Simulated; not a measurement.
# Eu2Se2, PBE: a self-consistent calculation at fixed positions

Program: an electronic-structure code (development build), plane waves with its own PAW datasets. The cell is strained, with displaced atoms. It was generated, and needn't be a real material.

## Input

Lengths are in Å, energies in eV and positions fractional. Keys for the starting density, mixing and convergence are left out.

```yaml
crystal:
  lattice:
    - [-3.031137, 5.955659, 2.995193]
    - [3.01988, 0.032177, 2.919581]
    - [3.048297, 2.98453, 0.00376]
  atoms:
    - { symbol: Eu, position: [0.013153, 0.093339, 0.863879] }
    - { symbol: Eu, position: [0.499432, 0.420258, 0.031767] }
    - { symbol: Se, position: [0.261262, 0.780213, 0.505868] }
    - { symbol: Se, position: [0.783738, 0.217089, 0.514264] }
kpoints:
  mp_grid: { grid: [3, 5, 5], shift: [0.0, 0.0, 0.0] }
magnetization:
  spin_polarized: false
scf:
  occupations: { method: fermi_dirac }
  lower_state_search: "off"
hamiltonian:
  pseudopotentials: { kind: paw }
  xc: pbe
basis:
  ecutwfc: 420
```

## Result

- Free energy: -28464.3781 eV per cell, -7116.0945 eV per atom (its zero depends on the PAW datasets)
- Energy extrapolated to zero smearing: -28463.5468 eV per cell
- Valence electrons: 66
- k-points at the start of the run: 38
- Spin: not polarised

Electrons near each atom are the smooth valence density's integral over a sphere (radii in Å: Eu 1.40, Se 1.40). The spheres may overlap, only waves up to 11 Å⁻¹ are summed, and the values aren't ionic charges.

| Atom | Electrons |
|---|---|
| Eu 1 | 14.96 |
| Eu 2 | 14.84 |
| Se 3 | 15.27 |
| Se 4 | 15.26 |

Long-wave Fourier components of the smooth valence density, as its integral over the cell times exp(-iG·r), in electrons:

| h k l | d, Å | Re | Im |
|---|---|---|---|
| 1 0 0 | 6.927 | 2.03 | -1.58 |
| 0 1 1 | 3.645 | -4.08 | -0.11 |
| 1 0 1 | 3.585 | -5.28 | 10.5 |
| 0 1 0 | 3.529 | 4.31 | -11.4 |
| 2 0 0 | 3.463 | -1.14 | 4.92 |
| 1 1 1 | 3.454 | -2.26 | 9.93 |
| 0 0 1 | 3.448 | -6.06 | 7.56 |
| 1 -1 0 | 3.405 | -3.72 | 3.47 |
| 1 -1 -1 | 3.037 | 39.9 | -8.08 |
| 2 0 1 | 2.973 | 36.9 | -3.03 |
| 1 1 0 | 2.936 | 36.9 | -4.16 |
| 1 0 -1 | 2.751 | -4.35 | -9.00 |
| 2 -1 0 | 2.732 | -6.28 | 9.84 |
| 2 1 1 | 2.732 | 0.92 | -1.98 |

This state isn't known to be the ground state.
